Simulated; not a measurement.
# Yb2Se2, r2SCAN +U: a self-consistent calculation at fixed positions

Program: an electronic-structure code (development build), plane waves with its own PAW datasets. The cell matches entry 1539487 of the Crystallography Open Database, at 1.030 times its volume per atom.

## Input

Lengths are in Å, energies in eV and positions fractional. Keys for the starting density, mixing and convergence are left out.

```yaml
crystal:
  lattice:
    - [2.99524376, 2.99524376, 5.99048752]
    - [5.99048752, 2.99524376, 2.99524376]
    - [2.99524376, 5.99048752, 2.99524376]
  atoms:
    - { symbol: Yb, position: [0.25, 0.25, 0.25] }
    - { symbol: Yb, position: [0.75, 0.75, 0.75] }
    - { symbol: Se, position: [0.0, 0.0, 0.0] }
    - { symbol: Se, position: [0.5, 0.5, 0.5] }
kpoints:
  mp_grid: { grid: [5, 5, 5], shift: [0.0, 0.0, 0.0] }
magnetization:
  spin_polarized: true
scf:
  occupations: { method: fermi_dirac }
hamiltonian:
  pseudopotentials: { kind: paw }
  xc: r2scan
  hubbard:
    projectors: all-electron-ortho-atomic
    sites: [{ species: Yb, l: f, u_eff: 6.7 }]
basis:
  ecutwfc: 500
```

## Result

- Free energy: -38576.3657 eV per cell, -9644.0914 eV per atom (its zero depends on the PAW datasets)
- Energy extrapolated to zero smearing: -38576.3656 eV per cell
- Valence electrons: 80
- k-points at the start of the run: 19
- Spin: collinear, with every site's spin moment under 0.01 μB

Electrons near each atom are the smooth valence density's integral over a sphere (radii in Å: Yb 1.40, Se 1.40). The spheres may overlap, only waves up to 11 Å⁻¹ are summed, and the values aren't ionic charges.

| Atom | Electrons |
|---|---|
| Yb 1 | 22.08 |
| Yb 2 | 22.08 |
| Se 3 | 15.21 |
| Se 4 | 15.21 |

Long-wave Fourier components of the smooth valence density, as its integral over the cell times exp(-iG·r), in electrons:

| h k l | d, Å | Re | Im |
|---|---|---|---|
| 1 0 1 | 3.459 | -11.8 | 0.00 |
| 0 1 1 | 3.459 | -11.8 | 0.00 |
| 2 2 2 | 3.459 | -11.8 | 0.00 |
| 1 1 0 | 3.459 | -11.8 | 0.00 |
| 1 1 2 | 2.995 | 55.1 | 0.00 |
| 1 2 1 | 2.995 | 55.1 | 0.00 |
| 2 1 1 | 2.995 | 55.1 | 0.00 |
| 3 2 3 | 2.118 | 41.9 | 0.00 |
| 0 1 -1 | 2.118 | 41.9 | 0.00 |
| 2 3 3 | 2.118 | 41.9 | 0.00 |
| 3 3 2 | 2.118 | 41.9 | 0.00 |
| 1 0 -1 | 2.118 | 41.9 | 0.00 |
| 1 -1 0 | 2.118 | 41.9 | 0.00 |
| 3 3 4 | 1.806 | -7.59 | 0.00 |

This state isn't known to be the ground state.
